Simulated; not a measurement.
# H4Cl8, r2SCAN: a self-consistent calculation at fixed positions

Program: an electronic-structure code (development build), plane waves with its own PAW datasets. The cell is a known structure type with other elements put in, at an estimated volume. It was generated, and needn't be a real material.

## Input

Lengths are in Å, energies in eV and positions fractional. Keys for the starting density, mixing and convergence are left out.

```yaml
crystal:
  lattice:
    - [4.550104, 0.0, 0.0]
    - [0.0, 8.041186, 0.0]
    - [-2.273973, 0.0, 5.778735]
  atoms:
    - { symbol: H, position: [0.3549, 0.34041, 0.19965] }
    - { symbol: H, position: [0.6451, 0.84041, 0.30035] }
    - { symbol: H, position: [0.6451, 0.65959, 0.80035] }
    - { symbol: H, position: [0.3549, 0.15959, 0.69965] }
    - { symbol: Cl, position: [0.194, 0.038, 0.0311] }
    - { symbol: Cl, position: [0.806, 0.538, 0.4689] }
    - { symbol: Cl, position: [0.806, 0.962, 0.9689] }
    - { symbol: Cl, position: [0.194, 0.462, 0.5311] }
    - { symbol: Cl, position: [0.259, 0.6381, 0.024] }
    - { symbol: Cl, position: [0.741, 0.1381, 0.476] }
    - { symbol: Cl, position: [0.741, 0.3619, 0.976] }
    - { symbol: Cl, position: [0.259, 0.8619, 0.524] }
kpoints:
  mp_grid: { grid: [4, 3, 3], shift: [0.0, 0.5, 0.0] }
magnetization:
  spin_polarized: false
scf:
  occupations: { method: fermi_dirac }
  lower_state_search: "off"
hamiltonian:
  pseudopotentials: { kind: paw }
  xc: r2scan
basis:
  ecutwfc: 500
```

## Result

- Free energy: -8720.8667 eV per cell, -726.7389 eV per atom (its zero depends on the PAW datasets)
- Energy extrapolated to zero smearing: -8720.8494 eV per cell
- Valence electrons: 60
- k-points at the start of the run: 14
- Spin: not polarised

Electrons near each atom are the smooth valence density's integral over a sphere (radii in Å: H 0.66, Cl 1.28). The spheres may overlap, only waves up to 11 Å⁻¹ are summed, and the values aren't ionic charges.

| Atom | Electrons |
|---|---|
| H 1 | 0.32 |
| H 2 | 0.32 |
| H 3 | 0.32 |
| H 4 | 0.32 |
| Cl 5 | 6.59 |
| Cl 6 | 6.59 |
| Cl 7 | 6.59 |
| Cl 8 | 6.59 |
| Cl 9 | 6.03 |
| Cl 10 | 6.03 |
| Cl 11 | 6.03 |
| Cl 12 | 6.03 |

Long-wave Fourier components of the smooth valence density, as its integral over the cell times exp(-iG·r), in electrons:

| h k l | d, Å | Re | Im |
|---|---|---|---|
| 0 1 1 | 4.693 | 5.45 | 0.00 |
| 0 1 -1 | 4.693 | 5.45 | 0.00 |
| 1 0 0 | 4.234 | 3.99 | 0.00 |
| 0 2 0 | 4.021 | 12.1 | 0.00 |
| 1 1 0 | 3.747 | 8.33 | 0.00 |
| 1 -1 0 | 3.747 | -8.33 | 0.00 |
| 1 1 -1 | 3.746 | 7.09 | 0.00 |
| 1 -1 -1 | 3.746 | 7.09 | 0.00 |
| 0 2 1 | 3.300 | -1.93 | 0.00 |
| 0 2 -1 | 3.300 | 1.93 | 0.00 |
| 1 0 -2 | 2.940 | 13.8 | 0.00 |
| 1 2 0 | 2.916 | 4.42 | 0.00 |
| 1 -2 0 | 2.916 | 4.42 | 0.00 |
| 1 2 -1 | 2.915 | -16.8 | 0.00 |

This state isn't known to be the ground state.
